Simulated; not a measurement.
# Bi4Se4Te2, a composed functional: a self-consistent calculation at fixed positions

Program: an electronic-structure code (development build), plane waves with its own PAW datasets. The cell is a known structure type with other elements put in, at an estimated volume, with no exact symmetry. It was generated, and needn't be a real material.

## Input

Lengths are in Å, energies in eV and positions fractional. Keys for the starting density, mixing and convergence are left out.

```yaml
crystal:
  lattice:
    - [6.48890556, 3.83364081, 0.00370704]
    - [-2.11702824, 3.75406895, 0.04270016]
    - [2.11770045, 1.36622513, 9.61712731]
  atoms:
    - { symbol: Bi, position: [0.085625, 0.476073, 0.214222] }
    - { symbol: Bi, position: [0.62244, 0.987763, 0.201742] }
    - { symbol: Bi, position: [0.412167, 0.037948, 0.813212] }
    - { symbol: Bi, position: [0.903683, 0.520666, 0.803591] }
    - { symbol: Se, position: [0.300595, 0.56842, 0.618842] }
    - { symbol: Se, position: [0.83235, 0.010783, 0.625935] }
    - { symbol: Se, position: [0.195578, 0.034518, 0.413011] }
    - { symbol: Se, position: [0.701719, 0.493069, 0.369453] }
    - { symbol: Te, position: [0.979233, 0.93228, 0.009785] }
    - { symbol: Te, position: [0.484447, 0.541793, 0.998827] }
kpoints:
  mp_grid: { grid: [3, 4, 2], shift: [0.5, 0.0, 0.5] }
magnetization:
  spin_polarized: false
scf:
  occupations: { method: fermi_dirac, width: 0.0881 }
  lower_state_search: "off"
hamiltonian:
  pseudopotentials: { kind: paw }
  xc: { exchange: r2scan, correlation: pbesol }
basis:
  ecutwfc: 500
```

## Result

- Free energy: -85649.2610 eV per cell, -8564.9261 eV per atom (its zero depends on the PAW datasets)
- Energy extrapolated to zero smearing: -85649.2585 eV per cell
- Valence electrons: 156
- k-points at the start of the run: 12
- Spin: not polarised

Electrons near each atom are the smooth valence density's integral over a sphere (radii in Å: Bi 1.40, Se 1.40, Te 1.40). The spheres may overlap, only waves up to 11 Å⁻¹ are summed, and the values aren't ionic charges.

| Atom | Electrons |
|---|---|
| Bi 1 | 12.58 |
| Bi 2 | 12.63 |
| Bi 3 | 12.61 |
| Bi 4 | 12.62 |
| Se 5 | 14.79 |
| Se 6 | 14.84 |
| Se 7 | 14.78 |
| Se 8 | 14.91 |
| Te 9 | 14.24 |
| Te 10 | 14.20 |

Long-wave Fourier components of the smooth valence density, as its integral over the cell times exp(-iG·r), in electrons:

| h k l | d, Å | Re | Im |
|---|---|---|---|
| 0 0 1 | 9.614 | 1.48 | 0.48 |
| 1 0 0 | 7.289 | 4.63 | 2.34 |
| 1 0 1 | 6.681 | 0.91 | 4.67 |
| 1 0 -1 | 5.208 | -8.43 | 4.97 |
| 0 0 2 | 4.807 | -4.44 | 0.82 |
| 1 0 2 | 4.582 | -0.94 | -14.1 |
| 0 1 0 | 4.308 | 0.07 | 7.38 |
| 0 1 1 | 3.962 | -6.04 | 9.57 |
| 0 1 -1 | 3.902 | 2.48 | 3.54 |
| 2 0 1 | 3.736 | -2.85 | 8.15 |
| 1 1 0 | 3.732 | 7.50 | 1.95 |
| 1 -1 0 | 3.686 | 7.17 | 1.65 |
| 1 1 1 | 3.666 | -16.8 | 13.8 |
| 2 0 0 | 3.645 | -1.95 | 7.55 |

This state isn't known to be the ground state.
